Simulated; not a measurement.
# SrP2Cd2, a composed functional: a self-consistent calculation at fixed positions

Program: an electronic-structure code (development build), plane waves with its own PAW datasets. The cell is a known structure type with other elements put in, then strained and with its atoms displaced. It was generated, and needn't be a real material.

## Input

Lengths are in Å, energies in eV and positions fractional. Keys for the starting density, mixing and convergence are left out.

```yaml
crystal:
  lattice:
    - [0.000768, 4.54907, -0.003677]
    - [4.541477, 0.000768, 0.002862]
    - [2.267473, 2.279608, -5.79011]
  atoms:
    - { symbol: Sr, position: [0.966965, 0.018681, 0.036542] }
    - { symbol: P, position: [0.376501, 0.373461, 0.257032] }
    - { symbol: P, position: [0.614407, 0.623046, 0.810352] }
    - { symbol: Cd, position: [0.745991, 0.167708, 0.50372] }
    - { symbol: Cd, position: [0.231836, 0.723837, 0.471786] }
kpoints:
  mp_grid: { grid: [4, 4, 3], shift: [0.5, 0.5, 0.0] }
magnetization:
  spin_polarized: false
scf:
  occupations: { method: fermi_dirac }
  lower_state_search: "off"
hamiltonian:
  pseudopotentials: { kind: paw }
  xc: { exchange: { slater: 0.72, rpbe: 0.28 }, correlation: pbe }
basis:
  ecutwfc: 420
```

## Result

- Free energy: -21131.0961 eV per cell, -4226.2192 eV per atom (its zero depends on the PAW datasets)
- Energy extrapolated to zero smearing: -21131.0712 eV per cell
- Valence electrons: 60
- k-points at the start of the run: 24
- Spin: not polarised

Electrons near each atom are the smooth valence density's integral over a sphere (radii in Å: Sr 1.40, P 1.39, Cd 1.40). The spheres may overlap, only waves up to 11 Å⁻¹ are summed, and the values aren't ionic charges.

| Atom | Electrons |
|---|---|
| Sr 1 | 7.98 |
| P 2 | 4.44 |
| P 3 | 4.26 |
| Cd 4 | 18.80 |
| Cd 5 | 18.81 |

Long-wave Fourier components of the smooth valence density, as its integral over the cell times exp(-iG·r), in electrons:

| h k l | d, Å | Re | Im |
|---|---|---|---|
| 0 0 1 | 5.790 | -26.4 | -4.67 |
| 1 0 1 | 4.236 | -2.95 | 0.04 |
| 1 0 0 | 4.232 | 3.22 | 1.33 |
| 0 1 0 | 4.230 | 7.35 | 1.12 |
| 0 1 1 | 4.226 | -1.10 | -2.22 |
| 1 1 1 | 3.215 | -16.0 | -14.5 |
| 1 -1 0 | 3.213 | -17.7 | 9.00 |
| 1 0 2 | 2.946 | 12.1 | -0.28 |
| 0 1 -1 | 2.943 | -0.65 | -0.95 |
| 1 0 -1 | 2.941 | 7.31 | 2.32 |
| 0 1 2 | 2.939 | 4.51 | -3.32 |
| 0 0 2 | 2.895 | 26.5 | 3.34 |
| 1 -1 1 | 2.812 | 28.4 | -4.40 |
| 1 1 2 | 2.811 | 26.2 | 11.8 |

This state isn't known to be the ground state.
